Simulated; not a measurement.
# Mg3Au3Sm3, PBE: a self-consistent calculation at fixed positions

Program: an electronic-structure code (development build), plane waves with its own PAW datasets. The cell is a known structure type with other elements put in, at an estimated volume. It was generated, and needn't be a real material.

## Input

Lengths are in Å, energies in eV and positions fractional. Keys for the starting density, mixing and convergence are left out.

```yaml
crystal:
  lattice:
    - [3.80162712, 6.58461145, 0.0]
    - [-3.80162712, 6.58461145, 0.0]
    - [0.0, 0.0, 4.14906693]
  atoms:
    - { symbol: Mg, position: [0.754, 0.246, 0.5] }
    - { symbol: Mg, position: [0.246, 0.0, 0.5] }
    - { symbol: Mg, position: [0.0, 0.754, 0.5] }
    - { symbol: Au, position: [0.0, 0.0, 0.0] }
    - { symbol: Au, position: [0.3333, 0.3334, 0.5] }
    - { symbol: Au, position: [0.6667, 0.6666, 0.5] }
    - { symbol: Sm, position: [0.4125, 0.5875, 0.0] }
    - { symbol: Sm, position: [0.5875, 0.0, 0.0] }
    - { symbol: Sm, position: [0.0, 0.4125, 0.0] }
kpoints:
  mp_grid: { grid: [3, 3, 4], shift: [0.0, 0.0, 0.0] }
magnetization:
  spin_polarized: true
scf:
  occupations: { method: methfessel_paxton, width: 0.1172 }
hamiltonian:
  pseudopotentials: { kind: paw }
  xc: pbe
basis:
  ecutwfc: 420
```

## Result

- Free energy: -69958.4795 eV per cell, -7773.1644 eV per atom (its zero depends on the PAW datasets)
- Energy extrapolated to zero smearing: -69958.4748 eV per cell
- Valence electrons: 135
- k-points at the start of the run: 12
- Spin: collinear
- Total spin moment of the cell: about 18.1 μB

Electrons near each atom are the smooth valence density's integral over a sphere (radii in Å: Mg 1.40, Au 1.40, Sm 1.40). The spheres may overlap, only waves up to 11 Å⁻¹ are summed, and the values aren't ionic charges. The spin moments are the program's own, from other spheres that don't overlap.

| Atom | Electrons | Spin moment, μB |
|---|---|---|
| Mg 1 | 9.03 | 0.02 |
| Mg 2 | 9.03 | 0.02 |
| Mg 3 | 9.03 | 0.02 |
| Au 4 | 17.96 | 0.00 |
| Au 5 | 17.93 | 0.01 |
| Au 6 | 17.93 | 0.01 |
| Sm 7 | 13.77 | 5.65 |
| Sm 8 | 13.77 | 5.65 |
| Sm 9 | 13.77 | 5.65 |

Long-wave Fourier components of the smooth valence density, as its integral over the cell times exp(-iG·r), in electrons:

| h k l | d, Å | Re | Im |
|---|---|---|---|
| 1 1 0 | 6.585 | -0.10 | 0.00 |
| 1 0 0 | 6.585 | -0.10 | 0.00 |
| 0 1 0 | 6.585 | -0.12 | 0.00 |
| 0 0 1 | 4.149 | -5.21 | 0.00 |
| 2 1 0 | 3.802 | 21.1 | -5.23 |
| 1 2 0 | 3.802 | 21.1 | 5.23 |
| 1 -1 0 | 3.802 | 21.1 | 5.23 |
| 1 0 1 | 3.510 | 11.5 | 0.00 |
| 1 0 -1 | 3.510 | 11.5 | 0.00 |
| 1 1 1 | 3.510 | 11.5 | 0.00 |
| 1 1 -1 | 3.510 | 11.5 | 0.00 |
| 0 1 1 | 3.510 | 11.5 | 0.00 |
| 0 1 -1 | 3.510 | 11.5 | 0.00 |
| 2 2 0 | 3.292 | 10.8 | 0.00 |

This state isn't known to be the ground state. An open f shell has many self-consistent states, and a run often ends in a higher one.
